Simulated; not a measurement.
# Ge6Mn6Lu, PBE: a self-consistent calculation at fixed positions

Program: an electronic-structure code (development build), plane waves with its own PAW datasets. The cell is strained, with displaced atoms. It was generated, and needn't be a real material.

## Input

Lengths are in Å, energies in eV and positions fractional. Keys for the starting density, mixing and convergence are left out.

```yaml
crystal:
  lattice:
    - [2.665815, 4.563924, 0.008511]
    - [-2.648611, 4.553991, 0.010158]
    - [-0.00257, 0.016824, 8.375245]
  atoms:
    - { symbol: Ge, position: [0.042838, 0.966397, 0.151852] }
    - { symbol: Ge, position: [0.003482, 0.020007, 0.830876] }
    - { symbol: Ge, position: [0.304065, 0.362825, 0.988898] }
    - { symbol: Ge, position: [0.643606, 0.694129, 0.996873] }
    - { symbol: Mn, position: [0.489281, 0.491437, 0.239697] }
    - { symbol: Mn, position: [0.47833, 0.984237, 0.270409] }
    - { symbol: Mn, position: [0.005491, 0.499855, 0.26383] }
    - { symbol: Mn, position: [0.014292, 0.503167, 0.744846] }
    - { symbol: Mn, position: [0.497346, 0.010998, 0.76235] }
    - { symbol: Mn, position: [0.477179, 0.446595, 0.772901] }
    - { symbol: Lu, position: [0.961341, 0.029361, 0.501035] }
    - { symbol: Ge, position: [0.326092, 0.330002, 0.490931] }
    - { symbol: Ge, position: [0.674205, 0.677237, 0.513148] }
kpoints:
  mp_grid: { grid: [4, 4, 2], shift: [0.0, 0.0, 0.5] }
magnetization:
  spin_polarized: false
scf:
  occupations: { method: fermi_dirac }
  lower_state_search: "off"
hamiltonian:
  pseudopotentials: { kind: paw }
  xc: pbe
basis:
  ecutwfc: 420
```

## Result

- Free energy: -63895.2190 eV per cell, -4915.0168 eV per atom (its zero depends on the PAW datasets)
- Energy extrapolated to zero smearing: -63894.8632 eV per cell
- Valence electrons: 199
- k-points at the start of the run: 16
- Spin: not polarised

Electrons near each atom are the smooth valence density's integral over a sphere (radii in Å: Ge 1.40, Mn 1.40, Lu 1.40). The spheres may overlap, only waves up to 11 Å⁻¹ are summed, and the values aren't ionic charges.

| Atom | Electrons |
|---|---|
| Ge 1 | 12.95 |
| Ge 2 | 12.99 |
| Ge 3 | 13.28 |
| Ge 4 | 12.97 |
| Mn 5 | 14.62 |
| Mn 6 | 14.67 |
| Mn 7 | 14.59 |
| Mn 8 | 14.79 |
| Mn 9 | 14.85 |
| Mn 10 | 15.01 |
| Lu 11 | 22.88 |
| Ge 12 | 13.24 |
| Ge 13 | 13.13 |

Long-wave Fourier components of the smooth valence density, as its integral over the cell times exp(-iG·r), in electrons:

| h k l | d, Å | Re | Im |
|---|---|---|---|
| 0 0 1 | 8.375 | -8.89 | 2.43 |
| 1 0 0 | 4.599 | -3.86 | -6.37 |
| 0 1 0 | 4.584 | -3.65 | -4.78 |
| 1 1 0 | 4.559 | -7.84 | 6.24 |
| 0 0 2 | 4.188 | -17.1 | 8.45 |
| 1 0 1 | 4.034 | -14.3 | -7.77 |
| 1 0 -1 | 4.029 | -8.44 | -8.96 |
| 0 1 1 | 4.025 | -2.92 | 6.26 |
| 0 1 -1 | 4.017 | -17.4 | 4.24 |
| 1 1 1 | 4.011 | -8.93 | -3.00 |
| 1 1 -1 | 3.997 | 4.59 | 0.51 |
| 1 0 2 | 3.099 | 12.6 | 2.69 |
| 0 1 2 | 3.096 | 17.5 | 2.02 |
| 1 0 -2 | 3.094 | 8.64 | 14.9 |

This state isn't known to be the ground state.
